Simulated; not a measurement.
# BaAg5, a composed functional: a self-consistent calculation at fixed positions

Program: an electronic-structure code (development build), plane waves with its own PAW datasets. The cell is strained, with displaced atoms. It was generated, and needn't be a real material.

## Input

Lengths are in Å, energies in eV and positions fractional. Keys for the starting density, mixing and convergence are left out.

```yaml
crystal:
  lattice:
    - [5.678945, 0.019413, -0.00553]
    - [-2.82266, 4.905412, 0.002328]
    - [-0.004395, -0.000401, 4.50585]
  atoms:
    - { symbol: Ba, position: [0.011607, 0.986639, 0.03057] }
    - { symbol: Ag, position: [0.311879, 0.656161, 0.961612] }
    - { symbol: Ag, position: [0.690453, 0.335701, 0.96437] }
    - { symbol: Ag, position: [0.488413, 0.038362, 0.505379] }
    - { symbol: Ag, position: [0.484716, 0.532009, 0.488489] }
    - { symbol: Ag, position: [0.982283, 0.488956, 0.489469] }
kpoints:
  mp_grid: { grid: [2, 2, 2], shift: [0, 0, 0] }
magnetization:
  spin_polarized: false
scf:
  occupations: { method: fermi_dirac }
hamiltonian:
  pseudopotentials: { kind: paw }
  xc: { preset: r2scan0, exx: 0.05 }
basis:
  ecutwfc: 500
```

## Result

The hybrid ran on the mesh above. Its free energy and density were then corrected to a 4×4×4 mesh, by adding the change that an r2SCAN run showed between the two meshes.

- Free energy: -43984.0001 eV per cell, -7330.6667 eV per atom (its zero depends on the PAW datasets)
- Valence electrons: 105
- k-points at the start of the run: 8
- Spin: not polarised

Electrons near each atom are the smooth valence density's integral over a sphere (radii in Å: Ba 1.40, Ag 1.40). The spheres may overlap, only waves up to 11 Å⁻¹ are summed, and the values aren't ionic charges.

| Atom | Electrons |
|---|---|
| Ba 1 | 7.39 |
| Ag 2 | 18.23 |
| Ag 3 | 18.25 |
| Ag 4 | 18.21 |
| Ag 5 | 18.19 |
| Ag 6 | 18.26 |

Long-wave Fourier components of the smooth valence density, as the integral over the cell of the density times exp(-iG·r), in electrons:

| h k l | d, Å | Re | Im |
|---|---|---|---|
| 1 0 0 | 4.932 | -21.9 | -1.31 |
| 0 1 0 | 4.915 | -27.3 | -1.66 |
| 1 -1 0 | 4.903 | -28.7 | -1.30 |
| 0 0 1 | 4.506 | -10.6 | 4.46 |
| 1 0 -1 | 3.329 | 7.55 | 4.10 |
| 1 0 1 | 3.324 | 7.89 | -2.84 |
| 0 1 -1 | 3.322 | 3.26 | 3.20 |
| 0 1 1 | 3.321 | 3.66 | -0.41 |
| 1 -1 -1 | 3.320 | 1.99 | 5.53 |
| 1 -1 1 | 3.315 | 1.92 | -4.23 |
| 1 1 0 | 2.847 | 15.1 | -0.97 |
| 2 -1 0 | 2.839 | 14.5 | -3.54 |
| 1 -2 0 | 2.830 | 18.2 | -14.6 |
| 2 0 0 | 2.466 | 18.2 | 5.86 |

This state isn't known to be the ground state.
